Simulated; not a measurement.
# Ba2ZnN2, a composed functional: a self-consistent calculation at fixed positions

Program: an electronic-structure code (development build), plane waves with its own PAW datasets. The cell matches entry 1005020 of the Crystallography Open Database, at 1.035 times its volume per atom.

## Input

Lengths are in Å, energies in eV and positions fractional. Keys for the starting density, mixing and convergence are left out.

```yaml
crystal:
  lattice:
    - [0.0, 4.199662, 0.0]
    - [4.199662, 0.0, 0.0]
    - [2.099831, 2.099831, -6.602431]
  atoms:
    - { symbol: Ba, position: [0.3443, 0.3443, 0.3114] }
    - { symbol: Ba, position: [0.6557, 0.6557, 0.6886] }
    - { symbol: Zn, position: [0.0, 0.0, 0.0] }
    - { symbol: "N", position: [0.1411, 0.1411, 0.7178] }
    - { symbol: "N", position: [0.8589, 0.8589, 0.2822] }
kpoints:
  mp_grid: { grid: [3, 3, 2], shift: [0, 0, 0] }
magnetization:
  spin_polarized: false
scf:
  occupations: { method: fermi_dirac }
hamiltonian:
  pseudopotentials: { kind: paw }
  xc:
    exchange: hjs_pbesol
    correlation: pbesol
    exx: { coeff: 0.191, omega: 0.242 }
basis:
  ecutwfc: 420
```

## Result

The hybrid ran on the mesh above. Its free energy and density were then corrected to a 5×5×3 mesh, by adding the change that a PBEsol run showed between the two meshes.

- Free energy: -15818.7291 eV per cell, -3163.7458 eV per atom (its zero depends on the PAW datasets)
- Valence electrons: 42
- k-points at the start of the run: 8
- Spin: not polarised

Electrons near each atom are the smooth valence density's integral over a sphere (radii in Å: Ba 1.40, Zn 1.40, N 1.02). The spheres may overlap, only waves up to 11 Å⁻¹ are summed, and the values aren't ionic charges.

| Atom | Electrons |
|---|---|
| Ba 1 | 7.37 |
| Ba 2 | 7.37 |
| Zn 3 | 11.89 |
| N 4 | 4.69 |
| N 5 | 4.69 |

Long-wave Fourier components of the smooth valence density, as its integral over the cell times exp(-iG·r), in electrons:

| h k l | d, Å | Re | Im |
|---|---|---|---|
| 0 0 1 | 6.602 | 3.13 | 0.00 |
| 0 1 0 | 4.002 | 9.21 | 0.00 |
| 0 1 1 | 4.002 | 9.21 | 0.00 |
| 1 0 0 | 4.002 | 9.21 | 0.00 |
| 1 0 1 | 4.002 | 9.21 | 0.00 |
| 0 0 2 | 3.301 | -4.33 | 0.00 |
| 0 1 2 | 3.038 | 9.07 | 0.00 |
| 0 1 -1 | 3.038 | 9.08 | 0.00 |
| 1 0 2 | 3.038 | 9.07 | 0.00 |
| 1 0 -1 | 3.038 | 9.08 | 0.00 |
| 1 1 1 | 2.970 | 22.0 | 0.00 |
| 1 -1 0 | 2.970 | 22.0 | 0.00 |
| 1 1 0 | 2.708 | 4.49 | 0.00 |
| 1 1 2 | 2.708 | 4.49 | 0.00 |

This state isn't known to be the ground state.
